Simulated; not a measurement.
# YN, r2SCAN: a self-consistent calculation at fixed positions

Program: an electronic-structure code (development build), plane waves with its own PAW datasets. The cell is a known structure type with other elements put in, at an estimated volume. It was generated, and needn't be a real material.

## Input

Lengths are in Å, energies in eV and positions fractional. Keys for the starting density, mixing and convergence are left out.

```yaml
crystal:
  lattice:
    - [0.0, 2.501938, 2.501938]
    - [2.501938, 0.0, 2.501938]
    - [2.501938, 2.501938, 0.0]
  atoms:
    - { symbol: "Y", position: [0.0, 0.0, 0.0] }
    - { symbol: "N", position: [0.5, 0.5, 0.5] }
kpoints:
  mp_grid: { grid: [6, 6, 6], shift: [0.0, 0.0, 0.0] }
magnetization:
  spin_polarized: false
scf:
  occupations: { method: tetrahedron }
  lower_state_search: "off"
hamiltonian:
  pseudopotentials: { kind: paw }
  xc: r2scan
basis:
  ecutwfc: 500
```

## Result

- Free energy: -4248.4086 eV per cell, -2124.2043 eV per atom (its zero depends on the PAW datasets)
- Valence electrons: 16
- k-points at the start of the run: 16
- Spin: not polarised

Electrons near each atom are the smooth valence density's integral over a sphere (radii in Å: Y 1.40, N 1.02). The spheres may overlap, only waves up to 11 Å⁻¹ are summed, and the values aren't ionic charges.

| Atom | Electrons |
|---|---|
| Y 1 | 8.90 |
| N 2 | 4.82 |

Long-wave Fourier components of the smooth valence density, as its integral over the cell times exp(-iG·r), in electrons:

| h k l | d, Å | Re | Im |
|---|---|---|---|
| 0 0 1 | 2.889 | 1.61 | 0.00 |
| 0 1 0 | 2.889 | 1.61 | 0.00 |
| 1 0 0 | 2.889 | 1.61 | 0.00 |
| 1 1 1 | 2.889 | 1.61 | 0.00 |
| 0 1 1 | 2.502 | 7.15 | 0.00 |
| 1 0 1 | 2.502 | 7.15 | 0.00 |
| 1 1 0 | 2.502 | 7.15 | 0.00 |
| 1 2 1 | 1.769 | 3.65 | 0.00 |
| 2 1 1 | 1.769 | 3.65 | 0.00 |
| 0 1 -1 | 1.769 | 3.65 | 0.00 |
| 1 0 -1 | 1.769 | 3.65 | 0.00 |
| 1 1 2 | 1.769 | 3.65 | 0.00 |
| 1 -1 0 | 1.769 | 3.65 | 0.00 |
| 0 1 2 | 1.509 | 0.34 | 0.00 |

This state isn't known to be the ground state.
